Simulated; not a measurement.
# Cs2PtCl6, PBE: a self-consistent calculation at fixed positions

Program: an electronic-structure code (development build), plane waves with its own PAW datasets. The cell is strained, with displaced atoms. It was generated, and needn't be a real material.

## Input

Lengths are in Å, energies in eV and positions fractional. Keys for the starting density, mixing and convergence are left out.

```yaml
crystal:
  lattice:
    - [-0.1092, 4.829715, 4.963371]
    - [4.924343, -0.014625, 4.868797]
    - [5.087544, 4.898341, -0.177826]
  atoms:
    - { symbol: Cs, position: [0.243062, 0.244499, 0.263874] }
    - { symbol: Cs, position: [0.745343, 0.752197, 0.749635] }
    - { symbol: Pt, position: [0.994556, 0.998409, 0.997215] }
    - { symbol: Cl, position: [0.757583, 0.243757, 0.238346] }
    - { symbol: Cl, position: [0.236144, 0.769331, 0.240745] }
    - { symbol: Cl, position: [0.234503, 0.764215, 0.755187] }
    - { symbol: Cl, position: [0.752347, 0.240138, 0.762501] }
    - { symbol: Cl, position: [0.245372, 0.243822, 0.75193] }
    - { symbol: Cl, position: [0.760651, 0.760112, 0.244028] }
kpoints:
  mp_grid: { grid: [3, 3, 3], shift: [0.0, 0.5, 0.5] }
magnetization:
  spin_polarized: false
scf:
  occupations: { method: fermi_dirac }
  lower_state_search: "off"
hamiltonian:
  pseudopotentials: { kind: paw }
  xc: pbe
basis:
  ecutwfc: 420
```

## Result

- Free energy: -30352.4085 eV per cell, -3372.4898 eV per atom (its zero depends on the PAW datasets)
- Energy extrapolated to zero smearing: -30352.4079 eV per cell
- Valence electrons: 78
- k-points at the start of the run: 14
- Spin: not polarised

Electrons near each atom are the smooth valence density's integral over a sphere (radii in Å: Cs 1.40, Pt 1.40, Cl 1.28). The spheres may overlap, only waves up to 11 Å⁻¹ are summed, and the values aren't ionic charges.

| Atom | Electrons |
|---|---|
| Cs 1 | 6.71 |
| Cs 2 | 6.71 |
| Pt 3 | 16.92 |
| Cl 4 | 6.17 |
| Cl 5 | 6.22 |
| Cl 6 | 6.19 |
| Cl 7 | 6.24 |
| Cl 8 | 6.16 |
| Cl 9 | 6.20 |

Long-wave Fourier components of the smooth valence density, as the integral over the cell of the density times exp(-iG·r), in electrons:

| h k l | d, Å | Re | Im |
|---|---|---|---|
| 0 0 1 | 5.901 | 16.6 | 0.30 |
| 1 0 0 | 5.793 | 17.5 | 0.54 |
| 0 1 0 | 5.656 | 18.0 | 0.07 |
| 1 1 1 | 5.632 | 17.1 | 0.89 |
| 0 1 1 | 5.055 | 13.9 | 0.40 |
| 1 1 0 | 4.999 | 13.9 | 0.52 |
| 1 0 1 | 4.871 | 13.8 | 0.96 |
| 1 0 -1 | 3.654 | 11.9 | 1.51 |
| 1 1 2 | 3.525 | 11.4 | 0.40 |
| 0 1 -1 | 3.518 | 11.5 | 0.33 |
| 1 -1 0 | 3.490 | 11.5 | -0.53 |
| 1 2 1 | 3.462 | 11.3 | 1.01 |
| 2 1 1 | 3.460 | 11.2 | 1.88 |
| 0 1 2 | 3.094 | 10.5 | 0.42 |

This state isn't known to be the ground state.
